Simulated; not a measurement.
# Ce2Fe4, a composed functional: a self-consistent calculation at fixed positions

Program: an electronic-structure code (development build), plane waves with its own PAW datasets. The cell is a known structure type with other elements put in, then strained and with its atoms displaced. It was generated, and needn't be a real material.

## Input

Lengths are in Å, energies in eV and positions fractional. Keys for the starting density, mixing and convergence are left out.

```yaml
crystal:
  lattice:
    - [0.001062, 3.706478, 3.706378]
    - [3.699098, 0.00287, 3.70457]
    - [3.699655, 3.705225, 0.002314]
  atoms:
    - { symbol: Ce, position: [0.997835, 0.008698, 0.990461] }
    - { symbol: Ce, position: [0.241549, 0.23858, 0.269293] }
    - { symbol: Fe, position: [0.603908, 0.648309, 0.646197] }
    - { symbol: Fe, position: [0.125859, 0.629711, 0.622775] }
    - { symbol: Fe, position: [0.620105, 0.629536, 0.145019] }
    - { symbol: Fe, position: [0.64388, 0.130317, 0.623022] }
kpoints:
  mp_grid: { grid: [3, 3, 3], shift: [0, 0, 0] }
magnetization:
  spin_polarized: false
scf:
  occupations: { method: gaussian, width: 0.0814 }
hamiltonian:
  pseudopotentials: { kind: paw }
  xc: { exchange: pbe, correlation: pbe, exx: { coeff: 0.123 } }
basis:
  ecutwfc: 420
```

## Result

The hybrid ran on the mesh above. Its free energy and density were then corrected to a 4×4×4 mesh, by adding the change that a PBE run showed between the two meshes.

- Free energy: -31067.3684 eV per cell, -5177.8947 eV per atom (its zero depends on the PAW datasets)
- Valence electrons: 88
- k-points at the start of the run: 14
- Spin: not polarised

Electrons near each atom are the smooth valence density's integral over a sphere (radii in Å: Ce 1.40, Fe 1.40). The spheres may overlap, only waves up to 11 Å⁻¹ are summed, and the values aren't ionic charges.

| Atom | Electrons |
|---|---|
| Ce 1 | 9.47 |
| Ce 2 | 9.47 |
| Fe 3 | 15.71 |
| Fe 4 | 15.71 |
| Fe 5 | 15.70 |
| Fe 6 | 15.72 |

Long-wave Fourier components of the smooth valence density, as its integral over the cell times exp(-iG·r), in electrons:

| h k l | d, Å | Re | Im |
|---|---|---|---|
| 1 1 1 | 4.278 | -13.1 | -10.3 |
| 1 0 0 | 4.276 | -11.7 | 11.3 |
| 0 0 1 | 4.274 | -12.9 | 12.1 |
| 0 1 0 | 4.273 | -9.54 | 12.9 |
| 1 0 1 | 3.704 | -0.26 | 0.90 |
| 1 1 0 | 3.704 | 2.28 | -1.20 |
| 0 1 1 | 3.699 | -1.49 | 0.69 |
| 2 1 1 | 2.621 | 6.37 | -2.92 |
| 1 1 2 | 2.618 | 7.34 | 4.01 |
| 0 1 -1 | 2.618 | 6.69 | -0.88 |
| 1 2 1 | 2.618 | 7.23 | 2.89 |
| 1 0 -1 | 2.617 | 6.31 | 0.36 |
| 1 -1 0 | 2.617 | 6.38 | 4.33 |
| 2 1 2 | 2.235 | 14.3 | -16.0 |

This state isn't known to be the ground state.
